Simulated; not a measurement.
# Gd4Mo2Si4Ga2, r2SCAN: a self-consistent calculation at fixed positions

Program: an electronic-structure code (development build), plane waves with its own PAW datasets. The cell is a known structure type with other elements put in, at an estimated volume. It was generated, and needn't be a real material.

## Input

Lengths are in Å, energies in eV and positions fractional. Keys for the starting density, mixing and convergence are left out.

```yaml
crystal:
  lattice:
    - [7.246098, 0.0, 0.0]
    - [0.0, 7.246098, 0.0]
    - [0.0, 0.0, 4.35315]
  atoms:
    - { symbol: Gd, position: [0.17667, 0.67667, 0.5] }
    - { symbol: Gd, position: [0.32333, 0.17667, 0.5] }
    - { symbol: Gd, position: [0.82333, 0.32333, 0.5] }
    - { symbol: Gd, position: [0.67667, 0.82333, 0.5] }
    - { symbol: Mo, position: [0.0, 0.0, 0.0] }
    - { symbol: Mo, position: [0.5, 0.5, 0.0] }
    - { symbol: Si, position: [0.37504, 0.87504, 0.0] }
    - { symbol: Si, position: [0.12496, 0.37504, 0.0] }
    - { symbol: Si, position: [0.62496, 0.12496, 0.0] }
    - { symbol: Si, position: [0.87504, 0.62496, 0.0] }
    - { symbol: Ga, position: [0.0, 0.0, 0.5] }
    - { symbol: Ga, position: [0.5, 0.5, 0.5] }
kpoints:
  mp_grid: { grid: [3, 3, 4], shift: [0.0, 0.0, 0.0] }
magnetization:
  spin_polarized: false
scf:
  occupations: { method: methfessel_paxton, width: 0.0386 }
hamiltonian:
  pseudopotentials: { kind: paw }
  xc: r2scan
basis:
  ecutwfc: 500
```

## Result

- Free energy: -57425.9470 eV per cell, -4785.4956 eV per atom (its zero depends on the PAW datasets)
- Energy extrapolated to zero smearing: -57425.9465 eV per cell
- Valence electrons: 142
- k-points at the start of the run: 19 (the crystal's symmetry wasn't imposed)
- Spin: not polarised

Electrons near each atom are the smooth valence density's integral over a sphere (radii in Å: Gd 1.40, Mo 1.40, Si 1.40, Ga 1.40). The spheres may overlap, only waves up to 11 Å⁻¹ are summed, and the values aren't ionic charges.

| Atom | Electrons |
|---|---|
| Gd 1 | 15.97 |
| Gd 2 | 15.97 |
| Gd 3 | 15.97 |
| Gd 4 | 15.97 |
| Mo 5 | 12.95 |
| Mo 6 | 12.95 |
| Si 7 | 3.30 |
| Si 8 | 3.30 |
| Si 9 | 3.30 |
| Si 10 | 3.30 |
| Ga 11 | 13.24 |
| Ga 12 | 13.24 |

Long-wave Fourier components of the smooth valence density, as its integral over the cell times exp(-iG·r), in electrons:

| h k l | d, Å | Re | Im |
|---|---|---|---|
| 1 1 0 | 5.124 | 28.4 | 0.00 |
| 1 -1 0 | 5.124 | 28.4 | 0.00 |
| 0 0 1 | 4.353 | -45.9 | 0.00 |
| 0 2 0 | 3.623 | 9.08 | 0.00 |
| 2 0 0 | 3.623 | 9.08 | 0.00 |
| 1 1 1 | 3.317 | 3.99 | 0.00 |
| 1 1 -1 | 3.317 | 3.99 | 0.00 |
| 1 -1 1 | 3.317 | 3.99 | 0.00 |
| 1 -1 -1 | 3.317 | 3.99 | 0.00 |
| 1 2 0 | 3.241 | -28.1 | 0.00 |
| 1 -2 0 | 3.241 | 28.1 | 0.00 |
| 2 1 0 | 3.241 | 28.1 | 0.00 |
| 2 -1 0 | 3.241 | -28.1 | 0.00 |
| 0 2 1 | 2.785 | 20.5 | 0.02 |

This state isn't known to be the ground state.
